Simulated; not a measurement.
# ScCl6Rb2K, r2SCAN: a self-consistent calculation at fixed positions

Program: an electronic-structure code (development build), plane waves with its own PAW datasets. The cell is a known structure type with other elements put in, then strained and with its atoms displaced. It was generated, and needn't be a real material.

## Input

Lengths are in Å, energies in eV and positions fractional. Keys for the starting density, mixing and convergence are left out.

```yaml
crystal:
  lattice:
    - [0.002128, 7.235219, -0.001414]
    - [7.260342, 0.002128, -0.023629]
    - [3.647968, 3.619675, -5.148982]
  atoms:
    - { symbol: Sc, position: [0.987448, 0.944456, 0.032849] }
    - { symbol: Cl, position: [0.155111, 0.189897, 0.60074] }
    - { symbol: Cl, position: [0.755829, 0.787412, 0.476067] }
    - { symbol: Cl, position: [0.259611, 0.164938, 0.023624] }
    - { symbol: Cl, position: [0.192466, 0.741229, 0.008015] }
    - { symbol: Cl, position: [0.78754, 0.841802, 0.956533] }
    - { symbol: Cl, position: [0.776571, 0.25873, 0.03831] }
    - { symbol: Rb, position: [0.228475, 0.697928, 0.553933] }
    - { symbol: Rb, position: [0.72705, 0.178014, 0.539466] }
    - { symbol: K, position: [0.524395, 0.512382, 0.986147] }
kpoints:
  mp_grid: { grid: [3, 3, 4], shift: [0.0, 0.0, 0.5] }
magnetization:
  spin_polarized: false
scf:
  occupations: { method: cold, width: 0.1657 }
  lower_state_search: "off"
hamiltonian:
  pseudopotentials: { kind: paw }
  xc: r2scan
basis:
  ecutwfc: 500
```

## Result

- Free energy: -16759.9977 eV per cell, -1675.9998 eV per atom (its zero depends on the PAW datasets)
- Energy extrapolated to zero smearing: -16759.9977 eV per cell
- Valence electrons: 80
- k-points at the start of the run: 18
- Spin: not polarised

Electrons near each atom are the smooth valence density's integral over a sphere (radii in Å: Sc 1.40, Cl 1.28, Rb 1.40, K 1.40). The spheres may overlap, only waves up to 11 Å⁻¹ are summed, and the values aren't ionic charges.

| Atom | Electrons |
|---|---|
| Sc 1 | 10.56 |
| Cl 2 | 6.38 |
| Cl 3 | 6.36 |
| Cl 4 | 6.28 |
| Cl 5 | 6.42 |
| Cl 6 | 6.51 |
| Cl 7 | 6.29 |
| Rb 8 | 7.44 |
| Rb 9 | 7.47 |
| K 10 | 7.97 |

Long-wave Fourier components of the smooth valence density, as its integral over the cell times exp(-iG·r), in electrons:

| h k l | d, Å | Re | Im |
|---|---|---|---|
| 0 1 1 | 5.947 | 3.32 | 1.15 |
| 1 0 1 | 5.916 | 5.95 | -0.77 |
| 1 0 0 | 5.914 | 9.36 | 3.02 |
| 0 1 0 | 5.911 | 11.2 | 3.88 |
| 0 0 1 | 5.136 | 15.0 | 4.17 |
| 1 1 1 | 5.126 | 13.8 | -0.43 |
| 1 -1 0 | 5.123 | 12.7 | 0.33 |
| 1 1 2 | 3.637 | 13.4 | -0.73 |
| 1 -1 -1 | 3.635 | 15.7 | -8.37 |
| 0 2 1 | 3.630 | 15.7 | 8.09 |
| 1 1 0 | 3.620 | 15.7 | 6.31 |
| 1 -1 1 | 3.620 | 11.2 | -8.37 |
| 2 0 1 | 3.618 | 15.5 | 2.64 |
| 0 1 2 | 3.105 | -1.30 | 0.91 |

This state isn't known to be the ground state.
